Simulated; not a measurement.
# Cu2Te2, PBE: a self-consistent calculation at fixed positions

Program: an electronic-structure code (development build), plane waves with its own PAW datasets. The cell is strained, with displaced atoms. It was generated, and needn't be a real material.

## Input

Lengths are in Å, energies in eV and positions fractional. Keys for the starting density, mixing and convergence are left out.

```yaml
crystal:
  lattice:
    - [3.040764, -0.028734, -0.01681]
    - [-0.037268, 3.960113, 0.020483]
    - [-0.037061, 0.034818, 6.730164]
  atoms:
    - { symbol: Cu, position: [0.300597, 0.729704, 0.426733] }
    - { symbol: Cu, position: [0.779931, 0.248295, 0.532999] }
    - { symbol: Te, position: [0.156453, 0.237926, 0.209073] }
    - { symbol: Te, position: [0.743023, 0.689534, 0.733049] }
kpoints:
  mp_grid: { grid: [6, 5, 3], shift: [0.5, 0.0, 0.5] }
magnetization:
  spin_polarized: false
scf:
  occupations: { method: fermi_dirac, width: 0.1294 }
  lower_state_search: "off"
hamiltonian:
  pseudopotentials: { kind: paw }
  xc: pbe
basis:
  ecutwfc: 420
```

## Result

- Free energy: -27209.4565 eV per cell, -6802.3641 eV per atom (its zero depends on the PAW datasets)
- Energy extrapolated to zero smearing: -27209.4187 eV per cell
- Valence electrons: 70
- k-points at the start of the run: 45
- Spin: not polarised

Electrons near each atom are the smooth valence density's integral over a sphere (radii in Å: Cu 1.40, Te 1.40). The spheres may overlap, only waves up to 11 Å⁻¹ are summed, and the values aren't ionic charges.

| Atom | Electrons |
|---|---|
| Cu 1 | 18.99 |
| Cu 2 | 19.14 |
| Te 3 | 14.26 |
| Te 4 | 14.40 |

Long-wave Fourier components of the smooth valence density, as its integral over the cell times exp(-iG·r), in electrons:

| h k l | d, Å | Re | Im |
|---|---|---|---|
| 0 0 1 | 6.730 | -31.4 | -3.87 |
| 0 1 0 | 3.959 | -5.27 | -0.91 |
| 0 1 1 | 3.428 | -7.46 | -5.97 |
| 0 1 -1 | 3.397 | 11.8 | 1.41 |
| 0 0 2 | 3.365 | 4.24 | -1.23 |
| 1 0 0 | 3.040 | 3.00 | 2.06 |
| 1 0 -1 | 2.782 | 27.2 | -1.74 |
| 1 0 1 | 2.759 | -21.8 | -6.87 |
| 0 1 2 | 2.577 | -17.0 | -5.62 |
| 0 1 -2 | 2.551 | 19.8 | -3.46 |
| 1 -1 0 | 2.433 | -10.7 | 9.41 |
| 1 1 0 | 2.390 | 12.6 | -12.4 |
| 1 -1 -1 | 2.300 | 15.5 | -9.31 |
| 1 -1 1 | 2.278 | 30.5 | -2.94 |

This state isn't known to be the ground state.
